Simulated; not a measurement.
# Er2Cs2S6Cu2, r2SCAN: a self-consistent calculation at fixed positions

Program: an electronic-structure code (development build), plane waves with its own PAW datasets. The cell is a known structure type with other elements put in, then strained and with its atoms displaced. It was generated, and needn't be a real material.

## Input

Lengths are in Å, energies in eV and positions fractional. Keys for the starting density, mixing and convergence are left out.

```yaml
crystal:
  lattice:
    - [3.904218, -0.070104, 0.077247]
    - [2.086779, -7.71868, 0.152253]
    - [-0.203737, 0.15601, -10.554649]
  atoms:
    - { symbol: Er, position: [0.960919, 0.000863, 0.016346] }
    - { symbol: Er, position: [0.048954, 0.000759, 0.490808] }
    - { symbol: Cs, position: [0.741969, 0.533871, 0.763412] }
    - { symbol: Cs, position: [0.277255, 0.500805, 0.227949] }
    - { symbol: S, position: [0.371855, 0.222721, 0.943841] }
    - { symbol: S, position: [0.592736, 0.741226, 0.443201] }
    - { symbol: S, position: [0.619341, 0.751061, 0.057984] }
    - { symbol: S, position: [0.41538, 0.224914, 0.548835] }
    - { symbol: S, position: [0.06994, 0.884076, 0.746296] }
    - { symbol: S, position: [0.01932, 0.080889, 0.258394] }
    - { symbol: Cu, position: [0.490567, 0.125002, 0.767393] }
    - { symbol: Cu, position: [0.548629, 0.922627, 0.243821] }
kpoints:
  mp_grid: { grid: [5, 3, 2], shift: [0.0, 0.5, 0.5] }
magnetization:
  spin_polarized: false
scf:
  occupations: { method: fermi_dirac }
  lower_state_search: standard
hamiltonian:
  pseudopotentials: { kind: paw }
  xc: r2scan
basis:
  ecutwfc: 500
```

## Result

- Free energy: -54277.5853 eV per cell, -4523.1321 eV per atom (its zero depends on the PAW datasets)
- Energy extrapolated to zero smearing: -54277.1955 eV per cell
- Valence electrons: 136
- k-points at the start of the run: 15
- Spin: not polarised

Electrons near each atom are the smooth valence density's integral over a sphere (radii in Å: Er 1.40, Cs 1.40, S 1.32, Cu 1.40). The spheres may overlap, only waves up to 11 Å⁻¹ are summed, and the values aren't ionic charges.

| Atom | Electrons |
|---|---|
| Er 1 | 19.96 |
| Er 2 | 19.99 |
| Cs 3 | 6.70 |
| Cs 4 | 6.71 |
| S 5 | 5.58 |
| S 6 | 5.25 |
| S 7 | 5.35 |
| S 8 | 5.32 |
| S 9 | 5.20 |
| S 10 | 5.56 |
| Cu 11 | 18.66 |
| Cu 12 | 18.72 |

Long-wave Fourier components of the smooth valence density, as its integral over the cell times exp(-iG·r), in electrons:

| h k l | d, Å | Re | Im |
|---|---|---|---|
| 0 0 1 | 10.545 | 3.89 | -3.72 |
| 0 1 0 | 7.678 | 64.8 | -1.78 |
| 0 1 -1 | 6.293 | -19.8 | 5.39 |
| 0 1 1 | 6.124 | 20.7 | -6.94 |
| 0 0 2 | 5.273 | -3.70 | 0.68 |
| 0 1 -2 | 4.405 | 9.04 | 0.85 |
| 0 1 2 | 4.290 | 16.0 | 2.02 |
| 0 2 0 | 3.839 | 38.4 | -7.18 |
| 1 1 0 | 3.812 | 0.96 | 4.43 |
| 1 0 0 | 3.749 | -4.84 | 0.92 |
| 0 2 -1 | 3.641 | -23.1 | 11.9 |
| 1 1 -1 | 3.637 | 8.42 | 9.66 |
| 0 2 1 | 3.575 | 25.3 | -13.8 |
| 1 0 -1 | 3.567 | -3.13 | 11.1 |

This state isn't known to be the ground state.
